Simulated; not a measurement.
# S6As2Tl2, a composed functional: a self-consistent calculation at fixed positions

Program: an electronic-structure code (development build), plane waves with its own PAW datasets. The cell is a known structure type with other elements put in, then strained and with its atoms displaced. It was generated, and needn't be a real material.

## Input

Lengths are in Å, energies in eV and positions fractional. Keys for the starting density, mixing and convergence are left out.

```yaml
crystal:
  lattice:
    - [0.029629, 6.75794, 0.150179]
    - [4.022373, -3.263656, 4.32263]
    - [4.107564, 3.297757, -4.371495]
  atoms:
    - { symbol: S, position: [0.495806, 0.322224, 0.301586] }
    - { symbol: S, position: [0.472992, 0.691829, 0.70809] }
    - { symbol: As, position: [0.338968, 0.319798, 0.63882] }
    - { symbol: As, position: [0.645941, 0.635391, 0.332888] }
    - { symbol: Tl, position: [0.991624, 0.731483, 0.736024] }
    - { symbol: Tl, position: [0.997397, 0.261083, 0.24624] }
    - { symbol: S, position: [0.445414, 0.210339, 0.791122] }
    - { symbol: S, position: [0.99988, 0.224577, 0.781407] }
    - { symbol: S, position: [0.516167, 0.723588, 0.206526] }
    - { symbol: S, position: [0.022833, 0.791292, 0.223292] }
kpoints:
  mp_grid: { grid: [4, 3, 3], shift: [0.5, 0.0, 0.0] }
magnetization:
  spin_polarized: false
scf:
  occupations: { method: fermi_dirac }
  lower_state_search: "off"
hamiltonian:
  pseudopotentials: { kind: paw }
  xc: { exchange: r2scan, correlation: pbe }
basis:
  ecutwfc: 500
```

## Result

- Free energy: -38073.9998 eV per cell, -3807.4000 eV per atom (its zero depends on the PAW datasets)
- Energy extrapolated to zero smearing: -38073.9998 eV per cell
- Valence electrons: 92
- k-points at the start of the run: 18
- Spin: not polarised

Electrons near each atom are the smooth valence density's integral over a sphere (radii in Å: S 1.32, As 1.40, Tl 1.40). The spheres may overlap, only waves up to 11 Å⁻¹ are summed, and the values aren't ionic charges.

| Atom | Electrons |
|---|---|
| S 1 | 6.13 |
| S 2 | 5.45 |
| As 3 | 15.64 |
| As 4 | 15.80 |
| Tl 5 | 11.13 |
| Tl 6 | 11.13 |
| S 7 | 5.64 |
| S 8 | 5.82 |
| S 9 | 5.92 |
| S 10 | 5.45 |

Long-wave Fourier components of the smooth valence density, as its integral over the cell times exp(-iG·r), in electrons:

| h k l | d, Å | Re | Im |
|---|---|---|---|
| 0 0 1 | 6.021 | -14.2 | -1.18 |
| 0 1 0 | 5.946 | -17.7 | -1.80 |
| 1 0 0 | 5.485 | -2.76 | -2.66 |
| 1 -1 1 | 5.254 | -2.10 | -0.03 |
| 1 0 1 | 5.218 | 28.0 | 3.35 |
| 1 -1 0 | 5.172 | 29.6 | -2.00 |
| 0 1 -1 | 4.419 | 2.31 | -2.49 |
| 0 1 1 | 4.065 | 14.4 | 5.43 |
| 1 0 -1 | 3.432 | -7.69 | 0.00 |
| 1 1 0 | 3.417 | -6.48 | -2.14 |
| 2 -1 1 | 3.376 | 30.0 | 4.18 |
| 1 -1 2 | 3.329 | -6.93 | -0.49 |
| 1 -2 1 | 3.292 | -10.1 | 1.34 |
| 1 -1 -1 | 3.266 | -21.8 | 4.15 |

This state isn't known to be the ground state.
